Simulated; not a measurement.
# O6Ti2La2, r2SCAN: a self-consistent calculation at fixed positions

Program: an electronic-structure code (development build), plane waves with its own PAW datasets. The cell is disordered. It was generated, and needn't be a real material.

## Input

Lengths are in Å, energies in eV and positions fractional. Keys for the starting density, mixing and convergence are left out.

```yaml
crystal:
  lattice:
    - [4.92175, 0.610498, 0.111734]
    - [-0.510262, 5.312294, -0.467596]
    - [0.526138, 0.008097, 4.616903]
  atoms:
    - { symbol: O, position: [0.552657, 0.288126, 0.153195] }
    - { symbol: O, position: [0.708461, 0.007149, 0.5882] }
    - { symbol: O, position: [0.53622, 0.001356, 0.136176] }
    - { symbol: O, position: [0.084502, 0.379175, 0.078837] }
    - { symbol: O, position: [0.814314, 0.353405, 0.939123] }
    - { symbol: O, position: [0.842579, 0.183621, 0.188646] }
    - { symbol: Ti, position: [0.400851, 0.636664, 0.071613] }
    - { symbol: Ti, position: [0.921967, 0.819653, 0.010254] }
    - { symbol: La, position: [0.747431, 0.545764, 0.511235] }
    - { symbol: La, position: [0.25032, 0.174113, 0.605014] }
kpoints:
  mp_grid: { grid: [4, 4, 4], shift: [0.5, 0.0, 0.0] }
magnetization:
  spin_polarized: false
scf:
  occupations: { method: methfessel_paxton, width: 0.0224 }
  lower_state_search: "off"
hamiltonian:
  pseudopotentials: { kind: paw }
  xc: r2scan
total_charge: -2
basis:
  ecutwfc: 500
```

## Result

- Free energy: -20901.9093 eV per cell, -2090.1909 eV per atom (its zero depends on the PAW datasets)
- Energy extrapolated to zero smearing: -20901.9094 eV per cell
- Valence electrons: 84
- k-points at the start of the run: 32
- Spin: not polarised

Electrons near each atom are the smooth valence density's integral over a sphere (radii in Å: O 0.95, Ti 1.40, La 1.40). The spheres may overlap, only waves up to 11 Å⁻¹ are summed, and the values aren't ionic charges.

| Atom | Electrons |
|---|---|
| O 1 | 5.98 |
| O 2 | 5.69 |
| O 3 | 5.83 |
| O 4 | 5.86 |
| O 5 | 5.92 |
| O 6 | 5.94 |
| Ti 7 | 11.48 |
| Ti 8 | 11.36 |
| La 9 | 8.83 |
| La 10 | 8.52 |

Long-wave Fourier components of the smooth valence density, as its integral over the cell times exp(-iG·r), in electrons:

| h k l | d, Å | Re | Im |
|---|---|---|---|
| 0 1 0 | 5.329 | -1.55 | -6.31 |
| 1 0 0 | 4.912 | -1.53 | 13.7 |
| 0 0 1 | 4.581 | 18.9 | -10.8 |
| 1 1 0 | 3.684 | 0.75 | 2.77 |
| 0 1 -1 | 3.660 | -3.10 | 3.09 |
| 1 0 1 | 3.608 | 4.60 | 4.56 |
| 1 -1 0 | 3.543 | -1.57 | 4.38 |
| 0 1 1 | 3.314 | -6.92 | 6.08 |
| 1 0 -1 | 3.141 | 1.79 | -5.46 |
| 1 -1 1 | 3.060 | -0.25 | 11.9 |
| 1 1 1 | 2.920 | 11.5 | -0.27 |
| 1 1 -1 | 2.824 | 5.75 | 10.0 |
| 0 2 0 | 2.664 | -3.15 | 0.53 |
| 1 -1 -1 | 2.601 | -8.28 | 0.10 |

This state isn't known to be the ground state.
